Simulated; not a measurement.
# Ge2O8Rh4, a composed functional: a self-consistent calculation at fixed positions

Program: an electronic-structure code (development build), plane waves with its own PAW datasets. The cell is a known structure type with other elements put in, then strained and with its atoms displaced. It was generated, and needn't be a real material.

## Input

Lengths are in Å, energies in eV and positions fractional. Keys for the starting density, mixing and convergence are left out.

```yaml
crystal:
  lattice:
    - [-0.007887, 4.18042, 4.205483]
    - [4.200157, 0.01708, 4.180515]
    - [4.171515, 4.12681, 0.045723]
  atoms:
    - { symbol: Ge, position: [0.010601, 0.008317, 0.984921] }
    - { symbol: Ge, position: [0.255926, 0.242186, 0.247245] }
    - { symbol: O, position: [0.355164, 0.384956, 0.389036] }
    - { symbol: O, position: [0.368013, 0.869354, 0.888782] }
    - { symbol: O, position: [0.388582, 0.364732, 0.900838] }
    - { symbol: O, position: [0.869192, 0.370051, 0.882788] }
    - { symbol: O, position: [0.891238, 0.37627, 0.375859] }
    - { symbol: O, position: [0.864132, 0.879045, 0.876548] }
    - { symbol: O, position: [0.368489, 0.885858, 0.381438] }
    - { symbol: O, position: [0.887567, 0.883431, 0.368797] }
    - { symbol: Rh, position: [0.633585, 0.61549, 0.61131] }
    - { symbol: Rh, position: [0.138751, 0.618819, 0.621366] }
    - { symbol: Rh, position: [0.617718, 0.586833, 0.140116] }
    - { symbol: Rh, position: [0.64292, 0.114229, 0.597556] }
kpoints:
  mp_grid: { grid: [4, 4, 4], shift: [0.5, 0.5, 0.5] }
magnetization:
  spin_polarized: false
scf:
  occupations: { method: fermi_dirac }
  lower_state_search: "off"
hamiltonian:
  pseudopotentials: { kind: paw }
  xc: { exchange: r2scan, correlation: pbe }
basis:
  ecutwfc: 500
```

## Result

- Free energy: -38801.7727 eV per cell, -2771.5552 eV per atom (its zero depends on the PAW datasets)
- Energy extrapolated to zero smearing: -38801.6275 eV per cell
- Valence electrons: 144
- k-points at the start of the run: 32
- Spin: not polarised

Electrons near each atom are the smooth valence density's integral over a sphere (radii in Å: Ge 1.40, O 0.95, Rh 1.40). The spheres may overlap, only waves up to 11 Å⁻¹ are summed, and the values aren't ionic charges.

| Atom | Electrons |
|---|---|
| Ge 1 | 14.62 |
| Ge 2 | 15.15 |
| O 3 | 5.87 |
| O 4 | 5.82 |
| O 5 | 5.89 |
| O 6 | 5.85 |
| O 7 | 5.84 |
| O 8 | 5.74 |
| O 9 | 5.87 |
| O 10 | 5.83 |
| Rh 11 | 16.50 |
| Rh 12 | 16.52 |
| Rh 13 | 16.62 |
| Rh 14 | 16.56 |

Long-wave Fourier components of the smooth valence density, as its integral over the cell times exp(-iG·r), in electrons:

| h k l | d, Å | Re | Im |
|---|---|---|---|
| 1 0 0 | 4.846 | -7.46 | 6.89 |
| 1 1 1 | 4.834 | -5.39 | -9.30 |
| 0 1 0 | 4.807 | -9.35 | 4.09 |
| 0 0 1 | 4.764 | -10.6 | 4.51 |
| 0 1 1 | 4.190 | -2.22 | -0.62 |
| 1 1 0 | 4.170 | 5.20 | -0.95 |
| 1 0 1 | 4.144 | 0.00 | 0.66 |
| 2 1 1 | 2.965 | 18.6 | 0.60 |
| 1 2 1 | 2.963 | 18.1 | 0.14 |
| 1 -1 0 | 2.959 | 18.6 | -0.67 |
| 1 0 -1 | 2.948 | 18.2 | -4.80 |
| 1 1 2 | 2.933 | 18.7 | 1.98 |
| 0 1 -1 | 2.915 | 19.3 | -3.78 |
| 1 -1 -1 | 2.529 | 24.2 | 17.1 |

This state isn't known to be the ground state.
